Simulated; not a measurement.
# Li2Be2Si2O6, r2SCAN: a self-consistent calculation at fixed positions

Program: an electronic-structure code (development build), plane waves with its own PAW datasets. The cell is a known structure type with other elements put in, then strained and with its atoms displaced. It was generated, and needn't be a real material.

## Input

Lengths are in Å, energies in eV and positions fractional. Keys for the starting density, mixing and convergence are left out.

```yaml
crystal:
  lattice:
    - [4.745679, 0.115447, -0.047862]
    - [2.431429, 4.458956, 0.065094]
    - [1.848784, 1.764219, 5.650605]
  atoms:
    - { symbol: Li, position: [0.747326, 0.124511, 0.163304] }
    - { symbol: Li, position: [0.260299, 0.874569, 0.837923] }
    - { symbol: Be, position: [0.359232, 0.726206, 0.338808] }
    - { symbol: Be, position: [0.646645, 0.268645, 0.659201] }
    - { symbol: Si, position: [0.068569, 0.400575, 0.273408] }
    - { symbol: Si, position: [0.928378, 0.603056, 0.728644] }
    - { symbol: O, position: [0.11906, 0.689244, 0.207673] }
    - { symbol: O, position: [0.874177, 0.310572, 0.792225] }
    - { symbol: O, position: [0.323753, 0.097694, 0.261983] }
    - { symbol: O, position: [0.673231, 0.900591, 0.73867] }
    - { symbol: O, position: [0.256608, 0.577328, 0.660681] }
    - { symbol: O, position: [0.742295, 0.426625, 0.341076] }
kpoints:
  mp_grid: { grid: [5, 4, 3], shift: [0.0, 0.5, 0.5] }
magnetization:
  spin_polarized: false
scf:
  occupations: { method: gaussian, width: 0.0696 }
  lower_state_search: "off"
hamiltonian:
  pseudopotentials: { kind: paw }
  xc: r2scan
basis:
  ecutwfc: 500
```

## Result

- Free energy: -5292.7891 eV per cell, -441.0658 eV per atom (its zero depends on the PAW datasets)
- Energy extrapolated to zero smearing: -5292.7869 eV per cell
- Valence electrons: 54
- k-points at the start of the run: 30
- Spin: not polarised

Electrons near each atom are the smooth valence density's integral over a sphere (radii in Å: Li 1.40, Be 1.31, Si 1.40, O 0.95). The spheres may overlap, only waves up to 11 Å⁻¹ are summed, and the values aren't ionic charges.

| Atom | Electrons |
|---|---|
| Li 1 | 3.19 |
| Li 2 | 3.22 |
| Be 3 | 3.45 |
| Be 4 | 3.46 |
| Si 5 | 9.21 |
| Si 6 | 9.10 |
| O 7 | 6.02 |
| O 8 | 6.00 |
| O 9 | 6.06 |
| O 10 | 6.09 |
| O 11 | 6.08 |
| O 12 | 6.10 |

Long-wave Fourier components of the smooth valence density, as its integral over the cell times exp(-iG·r), in electrons:

| h k l | d, Å | Re | Im |
|---|---|---|---|
| 0 0 1 | 5.633 | -3.31 | 0.03 |
| 0 1 0 | 4.183 | -5.01 | 0.20 |
| 1 0 0 | 4.083 | 4.49 | 0.16 |
| 1 1 1 | 4.045 | -1.75 | 0.23 |
| 0 1 1 | 4.004 | 1.31 | 0.03 |
| 1 1 0 | 3.887 | 0.52 | -0.16 |
| 1 0 1 | 3.509 | -3.17 | -0.27 |
| 1 0 -1 | 3.134 | 7.51 | 0.27 |
| 0 1 -1 | 2.949 | 7.63 | -0.02 |
| 1 1 2 | 2.898 | 17.8 | -0.05 |
| 0 0 2 | 2.816 | -23.3 | 0.10 |
| 0 1 2 | 2.767 | 4.67 | -0.21 |
| 1 1 -1 | 2.729 | 1.11 | -0.06 |
| 1 2 1 | 2.538 | 10.0 | -0.27 |

This state isn't known to be the ground state.
